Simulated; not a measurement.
# Pd2Au4, a composed functional: a self-consistent calculation at fixed positions

Program: an electronic-structure code (development build), plane waves with its own PAW datasets. The cell is a known structure type with other elements put in, at an estimated volume. It was generated, and needn't be a real material.

## Input

Lengths are in Å, energies in eV and positions fractional. Keys for the starting density, mixing and convergence are left out.

```yaml
crystal:
  lattice:
    - [0.0, 0.0, 5.17875848]
    - [3.47798394, -3.47798394, 2.58937924]
    - [3.47798394, 3.47798394, -2.58937924]
  atoms:
    - { symbol: Pd, position: [0.25, 0.0, 0.0] }
    - { symbol: Pd, position: [0.75, 0.0, 0.0] }
    - { symbol: Au, position: [0.658, 0.5, 0.816] }
    - { symbol: Au, position: [0.158, 0.184, 0.5] }
    - { symbol: Au, position: [0.342, 0.5, 0.184] }
    - { symbol: Au, position: [0.842, 0.816, 0.5] }
kpoints:
  mp_grid: { grid: [4, 4, 4], shift: [0.0, 0.5, 0.5] }
magnetization:
  spin_polarized: false
scf:
  occupations: { method: fermi_dirac, width: 0.0688 }
  lower_state_search: "off"
hamiltonian:
  pseudopotentials: { kind: paw }
  xc:
    exchange: { pbe: { weight: 1.0, kappa: 0.978, mu: 0.2175 } }
    correlation: lyp
basis:
  ecutwfc: 420
```

## Result

- Free energy: -66487.5519 eV per cell, -11081.2586 eV per atom (its zero depends on the PAW datasets)
- Energy extrapolated to zero smearing: -66487.5241 eV per cell
- Valence electrons: 112
- k-points at the start of the run: 11
- Spin: not polarised

Electrons near each atom are the smooth valence density's integral over a sphere (radii in Å: Pd 1.40, Au 1.40). The spheres may overlap, only waves up to 11 Å⁻¹ are summed, and the values aren't ionic charges.

| Atom | Electrons |
|---|---|
| Pd 1 | 17.22 |
| Pd 2 | 17.22 |
| Au 3 | 17.63 |
| Au 4 | 17.63 |
| Au 5 | 17.63 |
| Au 6 | 17.63 |

Long-wave Fourier components of the smooth valence density, as its integral over the cell times exp(-iG·r), in electrons:

| h k l | d, Å | Re | Im |
|---|---|---|---|
| 0 0 1 | 4.919 | 11.6 | 0.00 |
| 0 1 0 | 4.919 | 11.6 | 0.00 |
| 0 1 1 | 3.478 | 4.60 | 0.00 |
| 0 1 -1 | 3.478 | 4.60 | 0.00 |
| 1 0 1 | 2.667 | -32.0 | 0.00 |
| 1 0 -2 | 2.667 | 32.0 | 0.00 |
| 1 1 1 | 2.667 | 32.0 | 0.00 |
| 1 1 -2 | 2.667 | -32.0 | 0.00 |
| 1 2 0 | 2.667 | -32.0 | 0.00 |
| 1 2 -1 | 2.667 | 32.0 | 0.00 |
| 1 -1 0 | 2.667 | 32.0 | 0.00 |
| 1 -1 -1 | 2.667 | -32.0 | 0.00 |
| 2 1 -1 | 2.589 | 20.1 | 0.00 |
| 0 0 2 | 2.459 | 25.6 | 0.00 |

This state isn't known to be the ground state.
